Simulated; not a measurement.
# HSnVCa, a composed functional: a self-consistent calculation at fixed positions

Program: an electronic-structure code (development build), plane waves with its own PAW datasets. The cell is a known structure type with other elements put in, at an estimated volume. It was generated, and needn't be a real material.

## Input

Lengths are in Å, energies in eV and positions fractional. Keys for the starting density, mixing and convergence are left out.

```yaml
crystal:
  lattice:
    - [2.171076, 3.76041, 0.0]
    - [-2.171076, 3.76041, 0.0]
    - [0.0, 0.0, 4.919132]
  atoms:
    - { symbol: H, position: [0.6667, 0.6666, 0.964] }
    - { symbol: Sn, position: [0.3333, 0.3334, 0.4465] }
    - { symbol: V, position: [0.6667, 0.6666, 0.6164], spin: 2.0 }
    - { symbol: Ca, position: [0.0, 0.0, 0.0] }
kpoints:
  mp_grid: { grid: [5, 5, 4], shift: [0, 0, 0] }
magnetization:
  spin_polarized: true
scf:
  occupations: { method: cold, width: 0.2971 }
hamiltonian:
  pseudopotentials: { kind: paw }
  xc:
    exchange: pbe
    correlation: pbe
    exx: [{ coeff: 0.203, omega: 0.85 }, { coeff: 0.076 }]
basis:
  ecutwfc: 420
```

## Result

- Free energy: -10772.2733 eV per cell, -2693.0683 eV per atom (its zero depends on the PAW datasets)
- Energy extrapolated to zero smearing: -10772.2896 eV per cell
- Valence electrons: 38
- k-points at the start of the run: 33
- Spin: collinear
- Total spin moment of the cell: about 1.9 μB

Electrons near each atom are the smooth valence density's integral over a sphere (radii in Å: H 0.66, Sn 1.40, V 1.40, Ca 1.40). The spheres may overlap, only waves up to 11 Å⁻¹ are summed, and the values aren't ionic charges. The spin moments are the program's own, from other spheres that don't overlap.

| Atom | Electrons | Spin moment, μB |
|---|---|---|
| H 1 | 0.69 | -0.01 |
| Sn 2 | 12.49 | -0.15 |
| V 3 | 12.14 | 1.41 |
| Ca 4 | 8.38 | 0.00 |

Long-wave Fourier components of the smooth valence density, as its integral over the cell times exp(-iG·r), in electrons:

| h k l | d, Å | Re | Im |
|---|---|---|---|
| 0 0 1 | 4.919 | -10.1 | 3.72 |
| 0 1 0 | 3.760 | -3.50 | 0.57 |
| 1 1 0 | 3.760 | -3.47 | -0.57 |
| 1 0 0 | 3.760 | -3.47 | 0.57 |
| 0 1 1 | 2.987 | 4.82 | 0.41 |
| 0 1 -1 | 2.987 | 19.4 | 3.52 |
| 1 0 1 | 2.987 | 4.80 | 0.41 |
| 1 0 -1 | 2.987 | 19.4 | 3.51 |
| 1 1 1 | 2.987 | 19.4 | -3.51 |
| 1 1 -1 | 2.987 | 4.80 | -0.41 |
| 0 0 2 | 2.460 | 11.2 | -2.54 |
| 1 2 0 | 2.171 | 16.6 | 0.00 |
| 1 -1 0 | 2.171 | 16.6 | 0.00 |
| 2 1 0 | 2.171 | 16.6 | 0.00 |

This state isn't known to be the ground state.
